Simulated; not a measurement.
# Si2Tm, a composed functional: a self-consistent calculation at fixed positions

Program: an electronic-structure code (development build), plane waves with its own PAW datasets. The cell matches entry 1541214 of the Crystallography Open Database, at 1.043 times its volume per atom.

## Input

Lengths are in Å, energies in eV and positions fractional. Keys for the starting density, mixing and convergence are left out.

```yaml
crystal:
  lattice:
    - [3.81361165, 0.0, 0.0]
    - [-1.90680582, 3.30268911, 0.0]
    - [0.0, 0.0, 4.12803176]
  atoms:
    - { symbol: Si, position: [0.3333, 0.6667, 0.5] }
    - { symbol: Si, position: [0.6666, 0.3333, 0.5] }
    - { symbol: Tm, position: [0.0, 0.0, 0.0] }
kpoints:
  mp_grid: { grid: [5, 5, 4], shift: [0.0, 0.0, 0.5] }
magnetization:
  spin_polarized: false
scf:
  occupations: { method: fermi_dirac }
  lower_state_search: standard
hamiltonian:
  pseudopotentials: { kind: paw }
  xc: { exchange: r2scan, correlation: pbe }
basis:
  ecutwfc: 500
```

## Result

- Free energy: -14199.5922 eV per cell, -4733.1974 eV per atom (its zero depends on the PAW datasets)
- Energy extrapolated to zero smearing: -14199.4762 eV per cell
- Valence electrons: 31
- k-points at the start of the run: 18
- Spin: not polarised

Electrons near each atom are the smooth valence density's integral over a sphere (radii in Å: Si 1.40, Tm 1.40). The spheres may overlap, only waves up to 11 Å⁻¹ are summed, and the values aren't ionic charges.

| Atom | Electrons |
|---|---|
| Si 1 | 4.00 |
| Si 2 | 4.00 |
| Tm 3 | 20.97 |

Long-wave Fourier components of the smooth valence density, as its integral over the cell times exp(-iG·r), in electrons:

| h k l | d, Å | Re | Im |
|---|---|---|---|
| 0 0 1 | 4.128 | 14.3 | 0.00 |
| 0 1 0 | 3.303 | 15.2 | 0.00 |
| 1 -1 0 | 3.303 | 15.2 | 0.00 |
| 1 0 0 | 3.303 | 15.2 | 0.00 |
| 0 1 1 | 2.579 | 15.0 | 0.00 |
| 0 1 -1 | 2.579 | 15.0 | 0.00 |
| 1 -1 1 | 2.579 | 15.0 | 0.00 |
| 1 -1 -1 | 2.579 | 15.0 | 0.00 |
| 1 0 1 | 2.579 | 15.0 | 0.00 |
| 1 0 -1 | 2.579 | 15.0 | 0.00 |
| 0 0 2 | 2.064 | 12.1 | 0.00 |
| 1 -2 0 | 1.907 | 10.9 | 0.00 |
| 1 1 0 | 1.907 | 10.9 | 0.00 |
| 2 -1 0 | 1.907 | 10.9 | 0.00 |

This state isn't known to be the ground state.
